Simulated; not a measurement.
# W2Eu6, PBE: a self-consistent calculation at fixed positions

Program: an electronic-structure code (development build), plane waves with its own PAW datasets. The cell is a known structure type with other elements put in, at an estimated volume. It was generated, and needn't be a real material.

## Input

Lengths are in Å, energies in eV and positions fractional. Keys for the starting density, mixing and convergence are left out.

```yaml
crystal:
  lattice:
    - [2.91302312, 5.0454988, 0.0]
    - [-2.91302312, 5.0454988, 0.0]
    - [0.0, 0.0, 10.31015744]
  atoms:
    - { symbol: W, position: [0.3333, 0.3334, 0.25], spin: 1.0 }
    - { symbol: W, position: [0.6666, 0.6667, 0.75], spin: 1.0 }
    - { symbol: Eu, position: [0.0, 0.0, 0.25], spin: 7.0 }
    - { symbol: Eu, position: [0.0, 0.0, 0.75], spin: 7.0 }
    - { symbol: Eu, position: [0.3333, 0.3334, 0.583], spin: 7.0 }
    - { symbol: Eu, position: [0.6666, 0.6667, 0.083], spin: 7.0 }
    - { symbol: Eu, position: [0.3333, 0.3334, 0.917], spin: 7.0 }
    - { symbol: Eu, position: [0.6667, 0.6667, 0.417], spin: 7.0 }
kpoints:
  mp_grid: { grid: [4, 4, 2], shift: [0.0, 0.0, 0.5] }
magnetization:
  spin_polarized: true
scf:
  occupations: { method: fermi_dirac }
hamiltonian:
  pseudopotentials: { kind: paw }
  xc: pbe
basis:
  ecutwfc: 420
```

## Result

- Free energy: -73362.1787 eV per cell, -9170.2723 eV per atom (its zero depends on the PAW datasets)
- Energy extrapolated to zero smearing: -73361.9187 eV per cell
- Valence electrons: 130
- k-points at the start of the run: 16
- Spin: collinear
- Total spin moment of the cell: about 37.3 μB

Electrons near each atom are the smooth valence density's integral over a sphere (radii in Å: W 1.40, Eu 1.40). The spheres may overlap, only waves up to 11 Å⁻¹ are summed, and the values aren't ionic charges. The spin moments are the program's own, from other spheres that don't overlap.

| Atom | Electrons | Spin moment, μB |
|---|---|---|
| W 1 | 12.02 | -2.31 |
| W 2 | 12.02 | -2.31 |
| Eu 3 | 14.76 | 6.78 |
| Eu 4 | 14.76 | 6.78 |
| Eu 5 | 14.75 | 6.87 |
| Eu 6 | 14.75 | 6.87 |
| Eu 7 | 14.75 | 6.87 |
| Eu 8 | 14.75 | 6.87 |

Long-wave Fourier components of the smooth valence density, as its integral over the cell times exp(-iG·r), in electrons:

| h k l | d, Å | Re | Im |
|---|---|---|---|
| 0 0 2 | 5.155 | -22.1 | 0.00 |
| 0 1 0 | 5.045 | -11.0 | 0.01 |
| 1 0 0 | 5.045 | -11.0 | -0.01 |
| 1 1 0 | 5.045 | -11.0 | 0.00 |
| 0 1 1 | 4.532 | 4.07 | 0.00 |
| 0 1 -1 | 4.532 | -4.07 | 0.00 |
| 1 0 1 | 4.532 | 4.07 | -0.01 |
| 1 0 -1 | 4.532 | -4.08 | 0.00 |
| 1 1 1 | 4.532 | -4.07 | 0.00 |
| 1 1 -1 | 4.532 | 4.08 | -0.01 |
| 0 1 2 | 3.606 | -24.7 | 0.00 |
| 0 1 -2 | 3.606 | -24.7 | 0.00 |
| 1 0 2 | 3.606 | -24.7 | 0.01 |
| 1 0 -2 | 3.606 | -24.7 | 0.00 |

This state isn't known to be the ground state.
